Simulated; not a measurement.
# Mg2W2, PBE: a self-consistent calculation at fixed positions

Program: an electronic-structure code (development build), plane waves with its own PAW datasets. The cell is a crystal's, with a point defect. It was generated, and needn't be a real material.

## Input

Lengths are in Å, energies in eV and positions fractional. Keys for the starting density, mixing and convergence are left out.

```yaml
crystal:
  lattice:
    - [4.849587, -0.016638, 0.103566]
    - [-0.020122, 5.902834, -0.057374]
    - [0.138242, -0.049973, 4.958036]
  atoms:
    - { symbol: Mg, position: [0.013687, 0.188442, 0.256318] }
    - { symbol: W, position: [0.994562, 0.8237, 0.735172] }
    - { symbol: W, position: [0.499729, 0.678877, 0.245165] }
    - { symbol: Mg, position: [0.499345, 0.314507, 0.753962] }
kpoints:
  mp_grid: { grid: [4, 3, 4], shift: [0.0, 0.0, 0.0] }
magnetization:
  spin_polarized: false
scf:
  occupations: { method: fermi_dirac, width: 0.071 }
hamiltonian:
  pseudopotentials: { kind: paw }
  xc: pbe
basis:
  ecutwfc: 420
```

## Result

- Free energy: -24605.6189 eV per cell, -6151.4047 eV per atom (its zero depends on the PAW datasets)
- Energy extrapolated to zero smearing: -24605.5488 eV per cell
- Valence electrons: 48
- k-points at the start of the run: 26
- Spin: not polarised

Electrons near each atom are the smooth valence density's integral over a sphere (radii in Å: Mg 1.40, W 1.40). The spheres may overlap, only waves up to 11 Å⁻¹ are summed, and the values aren't ionic charges.

| Atom | Electrons |
|---|---|
| Mg 1 | 8.62 |
| W 2 | 11.70 |
| W 3 | 11.70 |
| Mg 4 | 8.62 |

Long-wave Fourier components of the smooth valence density, as its integral over the cell times exp(-iG·r), in electrons:

| h k l | d, Å | Re | Im |
|---|---|---|---|
| 0 1 0 | 5.902 | 0.02 | 4.60 |
| 0 0 1 | 4.953 | -0.82 | -0.04 |
| 1 0 0 | 4.845 | -0.04 | -0.41 |
| 0 1 -1 | 3.831 | -0.76 | -2.41 |
| 0 1 1 | 3.758 | -0.66 | 1.49 |
| 1 -1 0 | 3.756 | 14.7 | 0.01 |
| 1 1 0 | 3.734 | 12.9 | -0.19 |
| 1 0 1 | 3.552 | -2.48 | 1.96 |
| 1 0 -1 | 3.381 | -0.60 | -1.49 |
| 1 -1 1 | 3.068 | 25.5 | 0.30 |
| 1 1 1 | 3.019 | -26.3 | 0.15 |
| 0 2 0 | 2.951 | -18.3 | 0.32 |
| 1 1 -1 | 2.946 | 25.4 | -0.87 |
| 1 -1 -1 | 2.922 | -25.0 | 0.43 |

This state isn't known to be the ground state.
